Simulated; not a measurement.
# Eu2Ga4, r2SCAN +U: a self-consistent calculation at fixed positions

Program: an electronic-structure code (development build), plane waves with its own PAW datasets. The cell is a known structure type with other elements put in, at an estimated volume. It was generated, and needn't be a real material.

## Input

Lengths are in Å, energies in eV and positions fractional. Keys for the starting density, mixing and convergence are left out.

```yaml
crystal:
  lattice:
    - [4.37644685, 0.0, 0.0]
    - [-2.18822292, 3.79011709, 0.0]
    - [0.0, 0.0, 8.75493683]
  atoms:
    - { symbol: Eu, position: [0.0, 0.0, 0.0] }
    - { symbol: Eu, position: [0.0, 0.0, 0.5] }
    - { symbol: Ga, position: [0.3333, 0.6667, 0.25] }
    - { symbol: Ga, position: [0.3333, 0.6667, 0.75] }
    - { symbol: Ga, position: [0.6666, 0.3333, 0.25] }
    - { symbol: Ga, position: [0.6666, 0.3333, 0.75] }
kpoints:
  mp_grid: { grid: [5, 5, 2], shift: [0.0, 0.0, 0.5] }
magnetization:
  spin_polarized: true
scf:
  occupations: { method: fermi_dirac, width: 0.0598 }
hamiltonian:
  pseudopotentials: { kind: paw }
  xc: r2scan
  hubbard: { projectors: atomic, sites: [{ species: Eu, l: f, u_eff: 4.37 }] }
basis:
  ecutwfc: 500
```

## Result

- Free energy: -32724.6603 eV per cell, -5454.1100 eV per atom (its zero depends on the PAW datasets)
- Energy extrapolated to zero smearing: -32724.6372 eV per cell
- Valence electrons: 86
- k-points at the start of the run: 9
- Spin: collinear
- Total spin moment of the cell: about 14.8 μB

Electrons near each atom are the smooth valence density's integral over a sphere (radii in Å: Eu 1.40, Ga 1.40). The spheres may overlap, only waves up to 11 Å⁻¹ are summed, and the values aren't ionic charges. The spin moments are the program's own, from other spheres that don't overlap.

| Atom | Electrons | Spin moment, μB |
|---|---|---|
| Eu 1 | 14.87 | 7.00 |
| Eu 2 | 14.87 | 7.00 |
| Ga 3 | 12.16 | 0.01 |
| Ga 4 | 12.16 | 0.01 |
| Ga 5 | 12.16 | 0.01 |
| Ga 6 | 12.16 | 0.01 |

Long-wave Fourier components of the smooth valence density, as its integral over the cell times exp(-iG·r), in electrons:

| h k l | d, Å | Re | Im |
|---|---|---|---|
| 0 0 2 | 4.378 | -17.8 | 0.00 |
| 0 1 0 | 3.790 | 2.75 | 0.00 |
| 1 -1 0 | 3.790 | 2.74 | -0.01 |
| 1 0 0 | 3.790 | 2.74 | -0.01 |
| 0 1 2 | 2.865 | 36.5 | 0.00 |
| 0 1 -2 | 2.865 | 36.5 | 0.00 |
| 1 -1 2 | 2.865 | 36.5 | 0.01 |
| 1 -1 -2 | 2.865 | 36.5 | 0.01 |
| 1 0 2 | 2.865 | 36.5 | 0.01 |
| 1 0 -2 | 2.865 | 36.5 | 0.01 |
| 0 0 4 | 2.189 | 43.5 | 0.00 |
| 1 -2 0 | 2.188 | 43.3 | 0.01 |
| 1 1 0 | 2.188 | 43.3 | 0.01 |
| 2 -1 0 | 2.188 | 43.3 | 0.02 |

A later search on this cell and these settings reached a state 1.1 meV per atom lower, so the state above isn't the ground state.
